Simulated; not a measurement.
# Pd4Sb4Te4, r2SCAN: a self-consistent calculation at fixed positions

Program: an electronic-structure code (development build), plane waves with its own PAW datasets. The cell is a slab in vacuum. It was generated, and needn't be a real material.

## Input

Lengths are in Å, energies in eV and positions fractional. Keys for the starting density, mixing and convergence are left out.

```yaml
crystal:
  lattice:
    - [6.557179, 0.0, 0.0]
    - [-0.019404, 6.583615, 0.0]
    - [0.0, 0.0, 22.80704637]
  atoms:
    - { symbol: Pd, position: [0.962817, 0.02497, 0.47556198] }
    - { symbol: Pd, position: [0.481151, 0.556484, 0.4776455] }
    - { symbol: Pd, position: [0.999256, 0.489044, 0.61928416] }
    - { symbol: Pd, position: [0.533306, 0.960523, 0.62730816] }
    - { symbol: Sb, position: [0.682775, 0.680477, 0.37269184] }
    - { symbol: Sb, position: [0.120311, 0.855744, 0.58873916] }
    - { symbol: Sb, position: [0.315918, 0.152101, 0.42172499] }
    - { symbol: Sb, position: [0.892677, 0.412623, 0.52077918] }
    - { symbol: Te, position: [0.338236, 0.357544, 0.59063497] }
    - { symbol: Te, position: [0.804676, 0.155267, 0.38191853] }
    - { symbol: Te, position: [0.60984, 0.871976, 0.52019035] }
    - { symbol: Te, position: [0.125427, 0.625401, 0.44050513] }
kpoints:
  mp_grid: { grid: [3, 3, 1], shift: [0.5, 0.5, 0.0] }
magnetization:
  spin_polarized: false
scf:
  occupations: { method: fermi_dirac }
  lower_state_search: "off"
hamiltonian:
  pseudopotentials: { kind: paw }
  xc: r2scan
efield:
  axis: 3
  dipole_correction: true
basis:
  ecutwfc: 500
```

## Result

- Free energy: -81915.1102 eV per cell, -6826.2592 eV per atom (its zero depends on the PAW datasets)
- Energy extrapolated to zero smearing: -81915.0126 eV per cell
- Valence electrons: 196
- k-points at the start of the run: 5
- Spin: not polarised

Electrons near each atom are the smooth valence density's integral over a sphere (radii in Å: Pd 1.40, Sb 1.40, Te 1.40). The spheres may overlap, only waves up to 11 Å⁻¹ are summed, and the values aren't ionic charges.

| Atom | Electrons |
|---|---|
| Pd 1 | 17.37 |
| Pd 2 | 17.40 |
| Pd 3 | 17.43 |
| Pd 4 | 17.10 |
| Sb 5 | 12.82 |
| Sb 6 | 12.91 |
| Sb 7 | 12.86 |
| Sb 8 | 13.12 |
| Te 9 | 14.05 |
| Te 10 | 14.03 |
| Te 11 | 14.15 |
| Te 12 | 14.10 |

Long-wave Fourier components of the smooth valence density, as the integral over the cell of the density times exp(-iG·r), in electrons:

| h k l | d, Å | Re | Im |
|---|---|---|---|
| 0 0 1 | 22.807 | -167 | 5.93 |
| 0 0 2 | 11.403 | 95.5 | -7.12 |
| 0 0 3 | 7.602 | -18.8 | 1.37 |
| 0 1 0 | 6.584 | -1.70 | 8.05 |
| 1 0 0 | 6.557 | 5.53 | 4.61 |
| 0 1 1 | 6.325 | 0.14 | -9.31 |
| 0 1 -1 | 6.325 | 5.04 | -5.19 |
| 1 0 1 | 6.302 | 9.00 | -1.71 |
| 1 0 -1 | 6.302 | -20.9 | -1.69 |
| 0 0 4 | 5.702 | -28.6 | 9.67 |
| 0 1 2 | 5.702 | -0.51 | 9.67 |
| 0 1 -2 | 5.702 | -8.43 | 1.78 |
| 1 0 2 | 5.684 | -13.0 | -3.68 |
| 1 0 -2 | 5.684 | 25.6 | -3.65 |

This state isn't known to be the ground state.
